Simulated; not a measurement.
# Pt3Ni3, PBE: a self-consistent calculation at fixed positions

Program: an electronic-structure code (development build), plane waves with its own PAW datasets. The cell is a known structure type with other elements put in, at an estimated volume. It was generated, and needn't be a real material.

## Input

Lengths are in Å, energies in eV and positions fractional. Keys for the starting density, mixing and convergence are left out.

```yaml
crystal:
  lattice:
    - [4.388679, 2.533809, 0.971966]
    - [-4.388679, 2.533809, 0.971966]
    - [0.0, -5.067609, 0.971966]
  atoms:
    - { symbol: Pt, position: [0.714, 0.36, 0.714] }
    - { symbol: Pt, position: [0.714, 0.714, 0.36] }
    - { symbol: Pt, position: [0.36, 0.714, 0.714] }
    - { symbol: Ni, position: [0.0, 0.264, 0.0] }
    - { symbol: Ni, position: [0.0, 0.0, 0.264] }
    - { symbol: Ni, position: [0.264, 0.0, 0.0] }
kpoints:
  mp_grid: { grid: [7, 7, 7], shift: [0.0, 0.0, 0.0] }
magnetization:
  spin_polarized: false
scf:
  occupations: { method: fermi_dirac }
  lower_state_search: "off"
hamiltonian:
  pseudopotentials: { kind: paw }
  xc: pbe
basis:
  ecutwfc: 420
```

## Result

- Free energy: -55074.0764 eV per cell, -9179.0127 eV per atom (its zero depends on the PAW datasets)
- Energy extrapolated to zero smearing: -55073.9756 eV per cell
- Valence electrons: 108
- k-points at the start of the run: 44
- Spin: not polarised

Electrons near each atom are the smooth valence density's integral over a sphere (radii in Å: Pt 1.40, Ni 1.38). The spheres may overlap, only waves up to 11 Å⁻¹ are summed, and the values aren't ionic charges.

| Atom | Electrons |
|---|---|
| Pt 1 | 18.21 |
| Pt 2 | 18.21 |
| Pt 3 | 18.21 |
| Ni 4 | 20.23 |
| Ni 5 | 20.23 |
| Ni 6 | 20.23 |

Long-wave Fourier components of the smooth valence density, as its integral over the cell times exp(-iG·r), in electrons:

| h k l | d, Å | Re | Im |
|---|---|---|---|
| 0 1 -1 | 4.389 | 9.85 | 0.00 |
| 1 0 -1 | 4.389 | 9.85 | 0.00 |
| 1 -1 0 | 4.389 | 9.85 | 0.00 |
| 0 0 1 | 2.723 | 14.1 | -1.28 |
| 1 0 0 | 2.723 | 14.1 | -1.28 |
| 0 1 0 | 2.723 | 14.1 | -1.28 |
| 1 1 -2 | 2.534 | -27.8 | -3.79 |
| 1 -2 1 | 2.534 | -27.8 | -3.79 |
| 2 -1 -1 | 2.534 | -27.8 | 3.79 |
| 1 -1 1 | 2.313 | -6.01 | -27.4 |
| 1 -1 -1 | 2.313 | -6.01 | 27.4 |
| 1 1 -1 | 2.313 | -6.01 | -27.4 |
| 0 2 -2 | 2.194 | -7.47 | 0.00 |
| 2 0 -2 | 2.194 | -7.47 | 0.00 |

This state isn't known to be the ground state.
